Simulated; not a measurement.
# NHo, a composed functional: a self-consistent calculation at fixed positions

Program: an electronic-structure code (development build), plane waves with its own PAW datasets. The cell is a known structure type with other elements put in, then strained and with its atoms displaced. It was generated, and needn't be a real material.

## Input

Lengths are in Å, energies in eV and positions fractional. Keys for the starting density, mixing and convergence are left out.

```yaml
crystal:
  lattice:
    - [0.038911, 2.506096, 2.45064]
    - [2.642969, -0.00126, 2.490811]
    - [2.616352, 2.51965, 0.025357]
  atoms:
    - { symbol: "N", position: [0.574255, 0.397284, 0.521389] }
    - { symbol: Ho, position: [0.073752, 0.87008, 0.075346] }
kpoints:
  mp_grid: { grid: [6, 6, 6], shift: [0.0, 0.5, 0.5] }
magnetization:
  spin_polarized: false
scf:
  occupations: { method: fermi_dirac, width: 0.0635 }
  lower_state_search: standard
hamiltonian:
  pseudopotentials: { kind: paw }
  xc: { exchange: r2scan, correlation: pbesol }
basis:
  ecutwfc: 500
```

## Result

- Free energy: -11728.2816 eV per cell, -5864.1408 eV per atom (its zero depends on the PAW datasets)
- Energy extrapolated to zero smearing: -11728.1847 eV per cell
- Valence electrons: 26
- k-points at the start of the run: 108
- Spin: not polarised

Electrons near each atom are the smooth valence density's integral over a sphere (radii in Å: N 1.02, Ho 1.40). The spheres may overlap, only waves up to 11 Å⁻¹ are summed, and the values aren't ionic charges.

| Atom | Electrons |
|---|---|
| N 1 | 4.79 |
| Ho 2 | 18.86 |

Long-wave Fourier components of the smooth valence density, as its integral over the cell times exp(-iG·r), in electrons:

| h k l | d, Å | Re | Im |
|---|---|---|---|
| 0 1 0 | 2.942 | 6.33 | 7.61 |
| 1 1 1 | 2.939 | 9.72 | -1.76 |
| 0 0 1 | 2.901 | 8.34 | -5.56 |
| 1 0 0 | 2.880 | 8.69 | -4.33 |
| 0 1 1 | 2.610 | 14.2 | 5.62 |
| 1 0 1 | 2.513 | 9.45 | -11.2 |
| 1 1 0 | 2.457 | 13.7 | 4.49 |
| 1 1 2 | 1.815 | 8.40 | -4.72 |
| 1 2 1 | 1.813 | 7.51 | 6.25 |
| 1 -1 0 | 1.806 | 3.05 | -9.21 |
| 1 0 -1 | 1.766 | 9.29 | -0.42 |
| 0 1 -1 | 1.762 | 3.25 | 8.59 |
| 2 1 1 | 1.752 | 7.83 | -4.88 |
| 1 2 2 | 1.572 | 5.42 | 0.85 |

This state isn't known to be the ground state.
